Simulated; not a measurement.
# Re2B4, PBE: a self-consistent calculation at fixed positions

Program: an electronic-structure code (development build), plane waves with its own PAW datasets. The cell is strained, with displaced atoms. It was generated, and needn't be a real material.

## Input

Lengths are in Å, energies in eV and positions fractional. Keys for the starting density, mixing and convergence are left out.

```yaml
crystal:
  lattice:
    - [1.468939, 2.544974, 9.0e-05]
    - [-1.469073, 2.545051, -0.000167]
    - [0.000663, -0.000114, 7.580213]
  atoms:
    - { symbol: Re, position: [0.405397, 0.275085, 0.256054] }
    - { symbol: Re, position: [0.724471, 0.649395, 0.747515] }
    - { symbol: B, position: [0.27732, 0.429903, 0.551846] }
    - { symbol: B, position: [0.702938, 0.665182, 0.040103] }
    - { symbol: B, position: [0.400994, 0.3064, 0.954508] }
    - { symbol: B, position: [0.616002, 0.772113, 0.44055] }
kpoints:
  mp_grid: { grid: [7, 7, 3], shift: [0.0, 0.0, 0.5] }
magnetization:
  spin_polarized: false
scf:
  occupations: { method: fermi_dirac }
  lower_state_search: "off"
hamiltonian:
  pseudopotentials: { kind: paw }
  xc: pbe
basis:
  ecutwfc: 420
```

## Result

- Free energy: -22360.7204 eV per cell, -3726.7867 eV per atom (its zero depends on the PAW datasets)
- Energy extrapolated to zero smearing: -22360.6962 eV per cell
- Valence electrons: 42
- k-points at the start of the run: 74
- Spin: not polarised

Electrons near each atom are the smooth valence density's integral over a sphere (radii in Å: Re 1.40, B 1.15). The spheres may overlap, only waves up to 11 Å⁻¹ are summed, and the values aren't ionic charges.

| Atom | Electrons |
|---|---|
| Re 1 | 14.19 |
| Re 2 | 14.10 |
| B 3 | 3.35 |
| B 4 | 3.33 |
| B 5 | 3.35 |
| B 6 | 3.52 |

Long-wave Fourier components of the smooth valence density, as its integral over the cell times exp(-iG·r), in electrons:

| h k l | d, Å | Re | Im |
|---|---|---|---|
| 0 0 1 | 7.580 | -0.59 | -0.02 |
| 0 0 2 | 3.790 | -14.2 | 0.72 |
| 1 1 0 | 2.545 | -9.64 | 1.89 |
| 0 1 0 | 2.545 | -6.64 | -0.70 |
| 1 0 0 | 2.545 | -8.76 | 2.92 |
| 0 0 3 | 2.527 | 1.55 | -0.04 |
| 1 1 -1 | 2.413 | -8.90 | 1.21 |
| 1 1 1 | 2.413 | 9.41 | -1.69 |
| 0 1 -1 | 2.412 | 10.3 | 2.67 |
| 1 0 1 | 2.412 | -8.74 | 4.93 |
| 0 1 1 | 2.412 | -10.3 | -3.42 |
| 1 0 -1 | 2.412 | 8.75 | -3.61 |
| 1 1 -2 | 2.113 | 4.97 | -0.48 |
| 1 1 2 | 2.113 | 4.27 | -0.88 |

This state isn't known to be the ground state.
